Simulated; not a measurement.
# Lu3In3Rh3, PBE: a self-consistent calculation at fixed positions

Program: an electronic-structure code (development build), plane waves with its own PAW datasets. The cell is a known structure type with other elements put in, then strained and with its atoms displaced. It was generated, and needn't be a real material.

## Input

Lengths are in Å, energies in eV and positions fractional. Keys for the starting density, mixing and convergence are left out.

```yaml
crystal:
  lattice:
    - [3.751999, 6.511873, -0.000673]
    - [-3.755976, 6.51417, 0.001908]
    - [-0.001347, 0.000372, 3.935571]
  atoms:
    - { symbol: Lu, position: [0.605372, 0.402096, 0.473985] }
    - { symbol: Lu, position: [0.402564, 0.998506, 0.500651] }
    - { symbol: Lu, position: [0.978914, 0.607515, 0.517343] }
    - { symbol: In, position: [0.261704, 0.721586, 0.044641] }
    - { symbol: In, position: [0.723946, 0.019276, 0.001048] }
    - { symbol: In, position: [0.980247, 0.263579, 0.985298] }
    - { symbol: Rh, position: [0.025591, 0.961418, 0.458187] }
    - { symbol: Rh, position: [0.328753, 0.326125, 0.009451] }
    - { symbol: Rh, position: [0.663334, 0.674917, 0.013488] }
kpoints:
  mp_grid: { grid: [3, 3, 5], shift: [0.0, 0.5, 0.0] }
magnetization:
  spin_polarized: false
scf:
  occupations: { method: fermi_dirac }
  lower_state_search: "off"
hamiltonian:
  pseudopotentials: { kind: paw }
  xc: pbe
basis:
  ecutwfc: 420
```

## Result

- Free energy: -80205.1855 eV per cell, -8911.6873 eV per atom (its zero depends on the PAW datasets)
- Energy extrapolated to zero smearing: -80205.1006 eV per cell
- Valence electrons: 165
- k-points at the start of the run: 23
- Spin: not polarised

Electrons near each atom are the smooth valence density's integral over a sphere (radii in Å: Lu 1.40, In 1.40, Rh 1.40). The spheres may overlap, only waves up to 11 Å⁻¹ are summed, and the values aren't ionic charges.

| Atom | Electrons |
|---|---|
| Lu 1 | 22.83 |
| Lu 2 | 22.83 |
| Lu 3 | 22.84 |
| In 4 | 11.72 |
| In 5 | 11.62 |
| In 6 | 11.57 |
| Rh 7 | 16.37 |
| Rh 8 | 16.24 |
| Rh 9 | 16.28 |

Long-wave Fourier components of the smooth valence density, as its integral over the cell times exp(-iG·r), in electrons:

| h k l | d, Å | Re | Im |
|---|---|---|---|
| 1 1 0 | 6.513 | -5.34 | -0.46 |
| 0 1 0 | 6.506 | -4.38 | 3.52 |
| 1 0 0 | 6.503 | -5.46 | 2.34 |
| 0 0 1 | 3.936 | -17.7 | -8.03 |
| 1 2 0 | 3.760 | 1.15 | -17.2 |
| 2 1 0 | 3.758 | 4.82 | 18.8 |
| 1 -1 0 | 3.754 | 0.13 | -27.8 |
| 1 1 1 | 3.369 | -3.89 | -7.37 |
| 0 1 1 | 3.369 | -3.97 | -6.25 |
| 1 1 -1 | 3.368 | -3.74 | 10.9 |
| 1 0 -1 | 3.368 | -4.50 | -3.18 |
| 0 1 -1 | 3.366 | -6.14 | -4.29 |
| 1 0 1 | 3.366 | -6.48 | 2.83 |
| 2 2 0 | 3.256 | 25.8 | 1.27 |

This state isn't known to be the ground state.
